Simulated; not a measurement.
# Sc4Fe4O12, a composed functional +U: a self-consistent calculation at fixed positions

Program: an electronic-structure code (development build), plane waves with its own PAW datasets. The cell is disordered. It was generated, and needn't be a real material.

## Input

Lengths are in Å, energies in eV and positions fractional. Keys for the starting density, mixing and convergence are left out.

```yaml
crystal:
  lattice:
    - [7.137374, -0.182093, -0.075408]
    - [0.300353, 6.814379, -0.577589]
    - [0.36526, -0.073511, 4.635001]
  atoms:
    - { symbol: Sc, position: [0.001822, 0.751671, 0.846548] }
    - { symbol: Sc, position: [0.896011, 0.371263, 0.049981] }
    - { symbol: Sc, position: [0.214588, 0.93077, 0.355592] }
    - { symbol: Sc, position: [0.309091, 0.26416, 0.921902] }
    - { symbol: Fe, position: [0.192544, 0.502425, 0.420888] }
    - { symbol: Fe, position: [0.614123, 0.513484, 0.44157] }
    - { symbol: Fe, position: [0.415861, 0.86929, 0.825898] }
    - { symbol: Fe, position: [0.895348, 0.154728, 0.519348] }
    - { symbol: O, position: [0.386385, 0.562656, 0.738943] }
    - { symbol: O, position: [0.594161, 0.236058, 0.14456] }
    - { symbol: O, position: [0.604218, 0.169027, 0.488738] }
    - { symbol: O, position: [0.271966, 0.640422, 0.050359] }
    - { symbol: O, position: [0.606457, 0.39363, 0.843052] }
    - { symbol: O, position: [0.702742, 0.948084, 0.35919] }
    - { symbol: O, position: [0.509043, 0.683695, 0.129277] }
    - { symbol: O, position: [0.405883, 0.288369, 0.429831] }
    - { symbol: O, position: [0.903747, 0.480732, 0.544709] }
    - { symbol: O, position: [0.750668, 0.719686, 0.194921] }
    - { symbol: O, position: [0.043155, 0.079702, 0.872076] }
    - { symbol: O, position: [0.687858, 0.751154, 0.732305] }
kpoints:
  mp_grid: { grid: [3, 3, 4], shift: [0.5, 0.0, 0.0] }
magnetization:
  spin_polarized: false
scf:
  occupations: { method: fermi_dirac }
  lower_state_search: "off"
hamiltonian:
  pseudopotentials: { kind: paw }
  xc: { exchange: r2scan, correlation: pbe }
  hubbard:
    projectors: all-electron-ortho-atomic
    sites: [{ species: Fe, l: d, u_eff: 2.83 }]
basis:
  ecutwfc: 500
```

## Result

- Free energy: -33286.1988 eV per cell, -1664.3099 eV per atom (its zero depends on the PAW datasets)
- Energy extrapolated to zero smearing: -33286.0229 eV per cell
- Valence electrons: 180
- k-points at the start of the run: 19
- Spin: not polarised

Electrons near each atom are the smooth valence density's integral over a sphere (radii in Å: Sc 1.40, Fe 1.40, O 0.95). The spheres may overlap, only waves up to 11 Å⁻¹ are summed, and the values aren't ionic charges.

| Atom | Electrons |
|---|---|
| Sc 1 | 9.46 |
| Sc 2 | 9.51 |
| Sc 3 | 9.48 |
| Sc 4 | 9.49 |
| Fe 5 | 15.74 |
| Fe 6 | 15.74 |
| Fe 7 | 15.49 |
| Fe 8 | 15.52 |
| O 9 | 5.64 |
| O 10 | 5.54 |
| O 11 | 5.57 |
| O 12 | 5.66 |
| O 13 | 5.57 |
| O 14 | 5.47 |
| O 15 | 5.49 |
| O 16 | 5.66 |
| O 17 | 5.64 |
| O 18 | 5.53 |
| O 19 | 5.66 |
| O 20 | 5.53 |

Eigenvalues of the Hubbard occupation matrices (for one spin):

- Fe 5 3d: 0.18 0.56 0.78 0.93 0.93
- Fe 6 3d: 0.16 0.22 0.84 0.95 0.98
- Fe 7 3d: 0.15 0.21 0.93 0.96 0.97
- Fe 8 3d: 0.14 0.36 0.92 0.94 0.96

Long-wave Fourier components of the smooth valence density, as the integral over the cell of the density times exp(-iG·r), in electrons:

| h k l | d, Å | Re | Im |
|---|---|---|---|
| 1 0 0 | 7.121 | -13.9 | 0.96 |
| 0 1 0 | 6.811 | -19.7 | -0.98 |
| 1 1 0 | 4.988 | 16.7 | -9.24 |
| 1 -1 0 | 4.859 | -0.94 | 8.16 |
| 0 0 1 | 4.617 | -16.4 | 3.18 |
| 0 1 -1 | 4.008 | 14.7 | 4.50 |
| 1 0 1 | 4.005 | 1.27 | -12.0 |
| 1 0 -1 | 3.755 | -9.47 | -12.0 |
| 0 1 1 | 3.659 | 1.09 | 22.2 |
| 1 -1 1 | 3.564 | -2.75 | -8.84 |
| 2 0 0 | 3.561 | -0.98 | 2.76 |
| 1 1 -1 | 3.426 | -18.2 | -9.46 |
| 0 2 0 | 3.406 | 0.22 | 0.84 |
| 1 1 1 | 3.351 | -1.01 | -8.14 |

This state isn't known to be the ground state. Spin polarisation was switched off, and a magnetic state may lie much lower.
